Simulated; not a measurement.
# Sc2Fe4AgSbLi2, r2SCAN +U: a self-consistent calculation at fixed positions

Program: an electronic-structure code (development build), plane waves with its own PAW datasets. The cell is a stack of two films. It was generated, and needn't be a real material.

## Input

Lengths are in Å, energies in eV and positions fractional. Keys for the starting density, mixing and convergence are left out.

```yaml
crystal:
  lattice:
    - [4.80725, -0.032743, -0.006443]
    - [2.375269, 4.110326, 0.003224]
    - [-0.011365, 0.013129, 8.313516]
  atoms:
    - { symbol: Sc, position: [0.85455, 0.039498, 0.087645] }
    - { symbol: Sc, position: [0.176703, 0.401497, 0.232333] }
    - { symbol: Fe, position: [0.66193, 0.910442, 0.407303], spin: 4.0 }
    - { symbol: Fe, position: [0.199547, 0.885088, 0.417331], spin: 4.0 }
    - { symbol: Fe, position: [0.477976, 0.764166, 0.170917], spin: 4.0 }
    - { symbol: Fe, position: [0.700799, 0.419084, 0.397937], spin: 4.0 }
    - { symbol: Ag, position: [0.04938, 0.333706, 0.933474] }
    - { symbol: Sb, position: [0.04016, 0.336984, 0.596202] }
    - { symbol: Li, position: [0.350358, 0.70359, 0.714846] }
    - { symbol: Li, position: [0.69769, 0.025933, 0.800868] }
kpoints:
  mp_grid: { grid: [4, 4, 2], shift: [0.0, 0.5, 0.0] }
magnetization:
  spin_polarized: true
scf:
  occupations: { method: fermi_dirac, width: 0.0914 }
hamiltonian:
  pseudopotentials: { kind: paw }
  xc: r2scan
  hubbard:
    projectors: all-electron-ortho-atomic
    sites: [{ species: Fe, l: d, u_eff: 5.87 }]
basis:
  ecutwfc: 500
```

## Result

- Free energy: -36724.2961 eV per cell, -3672.4296 eV per atom (its zero depends on the PAW datasets)
- Energy extrapolated to zero smearing: -36724.2423 eV per cell
- Valence electrons: 126
- k-points at the start of the run: 16
- Spin: collinear
- Total spin moment of the cell: about 10.5 μB

Electrons near each atom are the smooth valence density's integral over a sphere (radii in Å: Sc 1.40, Fe 1.40, Ag 1.40, Sb 1.40, Li 1.40). The spheres may overlap, only waves up to 11 Å⁻¹ are summed, and the values aren't ionic charges. The spin moments are the program's own, from other spheres that don't overlap.

| Atom | Electrons | Spin moment, μB |
|---|---|---|
| Sc 1 | 9.74 | -0.26 |
| Sc 2 | 9.84 | -0.30 |
| Fe 3 | 15.92 | 2.75 |
| Fe 4 | 16.09 | 2.64 |
| Fe 5 | 15.76 | 2.83 |
| Fe 6 | 16.33 | 2.60 |
| Ag 7 | 18.25 | -0.01 |
| Sb 8 | 13.52 | -0.02 |
| Li 9 | 2.64 | 0.01 |
| Li 10 | 2.60 | -0.01 |

Long-wave Fourier components of the smooth valence density, as its integral over the cell times exp(-iG·r), in electrons:

| h k l | d, Å | Re | Im |
|---|---|---|---|
| 0 0 1 | 8.313 | -15.9 | -33.3 |
| 1 0 0 | 4.179 | 11.7 | 1.46 |
| 0 0 2 | 4.157 | 14.7 | 17.7 |
| 1 1 0 | 4.129 | -8.41 | -31.2 |
| 0 1 0 | 4.126 | 0.05 | -4.82 |
| 1 0 -1 | 3.739 | 2.52 | -24.8 |
| 1 0 1 | 3.728 | 13.0 | 13.2 |
| 0 1 1 | 3.701 | 14.8 | -16.1 |
| 1 1 -1 | 3.699 | -3.28 | 12.8 |
| 1 1 1 | 3.697 | -10.9 | -4.71 |
| 0 1 -1 | 3.692 | -22.4 | -1.12 |
| 1 0 -2 | 2.953 | 25.0 | 6.00 |
| 1 0 2 | 2.941 | 6.94 | 7.03 |
| 0 1 2 | 2.933 | 7.88 | -7.41 |

A later search on this cell and these settings reached a state 9.4 meV per atom lower, so the state above isn't the ground state.
